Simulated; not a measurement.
# PTb, PBE: a self-consistent calculation at fixed positions

Program: an electronic-structure code (development build), plane waves with its own PAW datasets. The cell is a known structure type with other elements put in, at an estimated volume. It was generated, and needn't be a real material.

## Input

Lengths are in Å, energies in eV and positions fractional. Keys for the starting density, mixing and convergence are left out.

```yaml
crystal:
  lattice:
    - [0.0, 2.90497, 2.90497]
    - [2.90497, 0.0, 2.90497]
    - [2.90497, 2.90497, 0.0]
  atoms:
    - { symbol: P, position: [0.5, 0.5, 0.5] }
    - { symbol: Tb, position: [0.0, 0.0, 0.0] }
kpoints:
  mp_grid: { grid: [5, 5, 5], shift: [0.0, 0.0, 0.0] }
magnetization:
  spin_polarized: false
scf:
  occupations: { method: fermi_dirac }
  lower_state_search: "off"
hamiltonian:
  pseudopotentials: { kind: paw }
  xc: pbe
basis:
  ecutwfc: 420
```

## Result

- Free energy: -10697.2021 eV per cell, -5348.6011 eV per atom (its zero depends on the PAW datasets)
- Energy extrapolated to zero smearing: -10696.7942 eV per cell
- Valence electrons: 24
- k-points at the start of the run: 10
- Spin: not polarised

Electrons near each atom are the smooth valence density's integral over a sphere (radii in Å: P 1.39, Tb 1.40). The spheres may overlap, only waves up to 11 Å⁻¹ are summed, and the values aren't ionic charges.

| Atom | Electrons |
|---|---|
| P 1 | 4.49 |
| Tb 2 | 16.78 |

Long-wave Fourier components of the smooth valence density, as its integral over the cell times exp(-iG·r), in electrons:

| h k l | d, Å | Re | Im |
|---|---|---|---|
| 1 1 1 | 3.354 | 10.3 | 0.00 |
| 0 1 0 | 3.354 | 10.3 | 0.00 |
| 1 0 0 | 3.354 | 10.3 | 0.00 |
| 0 0 1 | 3.354 | 10.3 | 0.00 |
| 0 1 1 | 2.905 | 13.0 | 0.00 |
| 1 0 1 | 2.905 | 13.0 | 0.00 |
| 1 1 0 | 2.905 | 13.0 | 0.00 |
| 1 1 2 | 2.054 | 8.33 | 0.00 |
| 1 2 1 | 2.054 | 8.33 | 0.00 |
| 1 -1 0 | 2.054 | 8.33 | 0.00 |
| 2 1 1 | 2.054 | 8.33 | 0.00 |
| 0 1 -1 | 2.054 | 8.33 | 0.00 |
| 1 0 -1 | 2.054 | 8.33 | 0.00 |
| 1 2 0 | 1.752 | 6.37 | 0.00 |

This state isn't known to be the ground state.
